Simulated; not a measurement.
# TiC, a composed functional: a self-consistent calculation at fixed positions

Program: an electronic-structure code (development build), plane waves with its own PAW datasets. The cell is a known structure type with other elements put in, at an estimated volume. It was generated, and needn't be a real material.

## Input

Lengths are in Å, energies in eV and positions fractional. Keys for the starting density, mixing and convergence are left out.

```yaml
crystal:
  lattice:
    - [2.538597, 0.0, 0.0]
    - [0.0, 2.538597, 0.0]
    - [0.0, 0.0, 3.631769]
  atoms:
    - { symbol: Ti, position: [0.0, 0.0, 0.0] }
    - { symbol: C, position: [0.5, 0.5, 0.5] }
kpoints:
  mp_grid: { grid: [5, 5, 4], shift: [0, 0, 0] }
magnetization:
  spin_polarized: false
scf:
  occupations: { method: fermi_dirac }
hamiltonian:
  pseudopotentials: { kind: paw }
  xc:
    exchange: pbe
    correlation: pbe
    exx: { coeff: 0.153, omega: 0.224 }
basis:
  ecutwfc: 420
```

## Result

The hybrid ran on the mesh above. Its free energy and density were then corrected to a 7×7×5 mesh, by adding the change that a PBE run showed between the two meshes.

- Free energy: -2748.2563 eV per cell, -1374.1281 eV per atom (its zero depends on the PAW datasets)
- Valence electrons: 16
- k-points at the start of the run: 18
- Spin: not polarised

Electrons near each atom are the smooth valence density's integral over a sphere (radii in Å: Ti 1.40, C 1.06). The spheres may overlap, only waves up to 11 Å⁻¹ are summed, and the values aren't ionic charges.

| Atom | Electrons |
|---|---|
| Ti 1 | 11.10 |
| C 2 | 3.39 |

Long-wave Fourier components of the smooth valence density, as its integral over the cell times exp(-iG·r), in electrons:

| h k l | d, Å | Re | Im |
|---|---|---|---|
| 0 0 1 | 3.632 | 5.63 | 0.00 |
| 0 1 0 | 2.539 | 4.41 | 0.00 |
| 1 0 0 | 2.539 | 4.41 | 0.00 |
| 0 1 1 | 2.081 | 6.26 | 0.00 |
| 0 1 -1 | 2.081 | 6.26 | 0.00 |
| 1 0 1 | 2.081 | 6.26 | 0.00 |
| 1 0 -1 | 2.081 | 6.26 | 0.00 |
| 0 0 2 | 1.816 | 5.08 | 0.00 |
| 1 1 0 | 1.795 | 4.86 | 0.00 |
| 1 -1 0 | 1.795 | 4.86 | 0.00 |
| 1 1 1 | 1.609 | 2.85 | 0.00 |
| 1 1 -1 | 1.609 | 2.85 | 0.00 |
| 1 -1 1 | 1.609 | 2.85 | 0.00 |
| 1 -1 -1 | 1.609 | 2.85 | 0.00 |

This state isn't known to be the ground state.
